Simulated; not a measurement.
# Os2Ni2, PBE: a self-consistent calculation at fixed positions

Program: an electronic-structure code (development build), plane waves with its own PAW datasets. The cell is a known structure type with other elements put in, at an estimated volume. It was generated, and needn't be a real material.

## Input

Lengths are in Å, energies in eV and positions fractional. Keys for the starting density, mixing and convergence are left out.

```yaml
crystal:
  lattice:
    - [0.0, 2.267448, 2.267448]
    - [2.267448, 0.0, 2.267448]
    - [4.534896, 4.534896, 0.0]
  atoms:
    - { symbol: Os, position: [0.5, 0.5, 0.25] }
    - { symbol: Ni, position: [0.0, 0.0, 0.0], spin: 1.73, spin_axis: [0.0, 0.0, 1.0] }
    - { symbol: Os, position: [0.5, 0.5, 0.75] }
    - { symbol: Ni, position: [0.0, 0.0, 0.5], spin: 1.73, spin_axis: [0.86603, 0.0, 0.5] }
kpoints:
  mp_grid: { grid: [7, 7, 4], shift: [0.0, 0.0, 0.5] }
magnetization:
  noncollinear: true
  spin_orbit: false
scf:
  occupations: { method: fermi_dirac, width: 0.0856 }
hamiltonian:
  pseudopotentials: { kind: paw }
  xc: pbe
basis:
  ecutwfc: 420
```

## Result

The moments were held by a constraint that the input above leaves out: spin_locking {"lock_directions": true}.

- Free energy: -34441.2737 eV per cell, -8610.3184 eV per atom (its zero depends on the PAW datasets)
- Energy extrapolated to zero smearing: -34441.1852 eV per cell
- Valence electrons: 68
- k-points at the start of the run: 56
- Spin: spinor wavefunctions
- Total spin moment of the cell: about (0.0, 0.0, 0.0) μB

Electrons near each atom are the smooth valence density's integral over a sphere (radii in Å: Os 1.40, Ni 1.38). The spheres may overlap, only waves up to 11 Å⁻¹ are summed, and the values aren't ionic charges. The spin moments are the program's own, under a smooth weight round each atom that overlaps its neighbours', so an atom can show some of a neighbour's spin and they needn't add up to the total.

| Atom | Electrons | Spin moment (x, y, z), μB |
|---|---|---|
| Os 1 | 15.32 | 0.01, 0.00, 0.01 |
| Ni 2 | 19.27 | 0.00, 0.00, 0.01 |
| Os 3 | 15.32 | 0.01, 0.00, 0.01 |
| Ni 4 | 19.27 | 0.01, 0.00, 0.00 |

Long-wave Fourier components of the smooth valence density, as its integral over the cell times exp(-iG·r), in electrons:

| h k l | d, Å | Re | Im |
|---|---|---|---|
| 0 0 2 | 2.618 | 9.76 | 0.00 |
| 0 1 0 | 2.618 | 9.77 | 0.00 |
| 1 0 0 | 2.618 | 9.77 | 0.00 |
| 1 1 2 | 2.618 | 9.77 | 0.00 |
| 0 1 2 | 2.267 | 35.6 | 0.00 |
| 1 0 2 | 2.267 | 35.6 | 0.00 |
| 1 1 0 | 2.267 | 35.6 | 0.00 |
| 0 1 -2 | 1.603 | 23.1 | 0.00 |
| 1 0 -2 | 1.603 | 23.1 | 0.00 |
| 1 1 4 | 1.603 | 23.1 | 0.00 |
| 1 2 2 | 1.603 | 23.1 | 0.00 |
| 1 -1 0 | 1.603 | 23.1 | 0.00 |
| 2 1 2 | 1.603 | 23.1 | 0.00 |
| 1 1 -2 | 1.367 | 9.91 | 0.00 |
